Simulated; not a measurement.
# Nb4Sb8Ir4, a composed functional: a self-consistent calculation at fixed positions

Program: an electronic-structure code (development build), plane waves with its own PAW datasets. The cell is a known structure type with other elements put in, then strained and with its atoms displaced. It was generated, and needn't be a real material.

## Input

Lengths are in Å, energies in eV and positions fractional. Keys for the starting density, mixing and convergence are left out.

```yaml
crystal:
  lattice:
    - [5.917716, 0.004378, -0.014745]
    - [0.002733, 3.682123, 0.01493]
    - [-0.032762, 0.053153, 13.146371]
  atoms:
    - { symbol: Nb, position: [0.004621, 0.272628, 0.169043] }
    - { symbol: Nb, position: [0.481203, 0.807073, 0.672953] }
    - { symbol: Nb, position: [0.495001, 0.236681, 0.32892] }
    - { symbol: Nb, position: [0.002392, 0.753901, 0.829402] }
    - { symbol: Sb, position: [0.14088, 0.256028, 0.691547] }
    - { symbol: Sb, position: [0.334023, 0.681979, 0.193835] }
    - { symbol: Sb, position: [0.651182, 0.279565, 0.80527] }
    - { symbol: Sb, position: [0.865374, 0.747128, 0.302906] }
    - { symbol: Ir, position: [0.052145, 0.274445, 0.406183] }
    - { symbol: Ir, position: [0.461305, 0.7605, 0.914432] }
    - { symbol: Ir, position: [0.536056, 0.23453, 0.084105] }
    - { symbol: Ir, position: [0.992559, 0.719552, 0.585806] }
    - { symbol: Sb, position: [0.20015, 0.230757, 0.965956] }
    - { symbol: Sb, position: [0.299439, 0.721342, 0.463431] }
    - { symbol: Sb, position: [0.684982, 0.264107, 0.536147] }
    - { symbol: Sb, position: [0.793347, 0.688663, 0.037437] }
kpoints:
  mp_grid: { grid: [3, 5, 2], shift: [0.0, 0.5, 0.5] }
magnetization:
  spin_polarized: false
scf:
  occupations: { method: methfessel_paxton, width: 0.0247 }
  lower_state_search: "off"
hamiltonian:
  pseudopotentials: { kind: paw }
  xc:
    exchange: { pbe: { weight: 1.0, kappa: 0.455, mu: 0.2663 } }
    correlation: pbe
basis:
  ecutwfc: 420
```

## Result

- Free energy: -118249.9192 eV per cell, -7390.6200 eV per atom (its zero depends on the PAW datasets)
- Energy extrapolated to zero smearing: -118249.9190 eV per cell
- Valence electrons: 240
- k-points at the start of the run: 15
- Spin: not polarised

Electrons near each atom are the smooth valence density's integral over a sphere (radii in Å: Nb 1.40, Sb 1.40, Ir 1.40). The spheres may overlap, only waves up to 11 Å⁻¹ are summed, and the values aren't ionic charges.

| Atom | Electrons |
|---|---|
| Nb 1 | 11.72 |
| Nb 2 | 11.57 |
| Nb 3 | 11.52 |
| Nb 4 | 11.53 |
| Sb 5 | 13.76 |
| Sb 6 | 13.66 |
| Sb 7 | 13.56 |
| Sb 8 | 13.61 |
| Ir 9 | 16.51 |
| Ir 10 | 16.45 |
| Ir 11 | 16.50 |
| Ir 12 | 16.48 |
| Sb 13 | 13.65 |
| Sb 14 | 13.79 |
| Sb 15 | 13.42 |
| Sb 16 | 13.70 |

Long-wave Fourier components of the smooth valence density, as its integral over the cell times exp(-iG·r), in electrons:

| h k l | d, Å | Re | Im |
|---|---|---|---|
| 0 0 1 | 13.146 | 0.89 | -0.92 |
| 0 0 2 | 6.573 | 10.1 | -0.45 |
| 1 0 0 | 5.918 | 1.17 | -7.66 |
| 1 0 -1 | 5.406 | -21.6 | 6.05 |
| 1 0 1 | 5.386 | -22.8 | 2.41 |
| 1 0 -2 | 4.409 | -8.64 | 0.04 |
| 1 0 2 | 4.387 | 0.41 | -1.16 |
| 0 0 3 | 4.382 | 2.49 | -0.16 |
| 0 1 0 | 3.682 | -11.7 | -2.03 |
| 0 1 1 | 3.553 | -4.86 | 5.74 |
| 0 1 -1 | 3.538 | 7.02 | -6.65 |
| 1 0 -3 | 3.530 | 0.15 | -3.31 |
| 1 0 3 | 3.513 | 4.17 | 0.00 |
| 0 0 4 | 3.287 | -7.41 | -1.71 |

This state isn't known to be the ground state.
